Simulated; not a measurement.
# Fe3SnS4, PBE: a self-consistent calculation at fixed positions

Program: an electronic-structure code (development build), plane waves with its own PAW datasets. The cell is a known structure type with other elements put in, then strained and with its atoms displaced. It was generated, and needn't be a real material.

## Input

Lengths are in Å, energies in eV and positions fractional. Keys for the starting density, mixing and convergence are left out.

```yaml
crystal:
  lattice:
    - [-0.0039, 5.53008, -0.005131]
    - [5.570763, -0.0039, 0.000112]
    - [2.783325, 2.767988, -5.300793]
  atoms:
    - { symbol: Fe, position: [0.004322, 0.02226, 0.974053] }
    - { symbol: Sn, position: [0.483884, 0.499607, 0.997373] }
    - { symbol: Fe, position: [0.238408, 0.766056, 0.497566] }
    - { symbol: Fe, position: [0.748282, 0.255687, 0.491749] }
    - { symbol: S, position: [0.36393, 0.392131, 0.723102] }
    - { symbol: S, position: [0.620115, 0.120614, 0.275801] }
    - { symbol: S, position: [0.873631, 0.891444, 0.758482] }
    - { symbol: S, position: [0.110428, 0.617692, 0.272769] }
kpoints:
  mp_grid: { grid: [4, 4, 4], shift: [0.5, 0.5, 0.5] }
magnetization:
  spin_polarized: false
scf:
  occupations: { method: fermi_dirac }
  lower_state_search: "off"
hamiltonian:
  pseudopotentials: { kind: paw }
  xc: pbe
basis:
  ecutwfc: 420
```

## Result

- Free energy: -23073.1759 eV per cell, -2884.1470 eV per atom (its zero depends on the PAW datasets)
- Energy extrapolated to zero smearing: -23072.9731 eV per cell
- Valence electrons: 86
- k-points at the start of the run: 32
- Spin: not polarised

Electrons near each atom are the smooth valence density's integral over a sphere (radii in Å: Fe 1.40, Sn 1.40, S 1.32). The spheres may overlap, only waves up to 11 Å⁻¹ are summed, and the values aren't ionic charges.

| Atom | Electrons |
|---|---|
| Fe 1 | 15.56 |
| Sn 2 | 12.35 |
| Fe 3 | 15.64 |
| Fe 4 | 15.70 |
| S 5 | 5.45 |
| S 6 | 5.44 |
| S 7 | 5.47 |
| S 8 | 5.43 |

Long-wave Fourier components of the smooth valence density, as its integral over the cell times exp(-iG·r), in electrons:

| h k l | d, Å | Re | Im |
|---|---|---|---|
| 0 0 1 | 5.298 | -4.97 | 1.57 |
| 0 1 0 | 4.931 | 3.64 | -2.07 |
| 0 1 1 | 4.931 | 2.14 | 0.95 |
| 1 0 1 | 4.906 | 3.57 | 1.28 |
| 1 0 0 | 4.899 | 4.24 | -1.42 |
| 1 -1 0 | 3.927 | -3.20 | 0.48 |
| 1 1 1 | 3.922 | -3.19 | 0.60 |
| 1 -1 1 | 3.157 | 42.5 | 18.6 |
| 1 1 2 | 3.154 | 42.5 | -6.97 |
| 1 -1 -1 | 3.153 | 44.9 | -9.29 |
| 1 1 0 | 3.150 | 43.2 | 9.50 |
| 0 1 -1 | 2.983 | 2.96 | -2.94 |
| 0 1 2 | 2.983 | 4.08 | 2.70 |
| 1 0 2 | 2.979 | 1.49 | 2.92 |

This state isn't known to be the ground state.
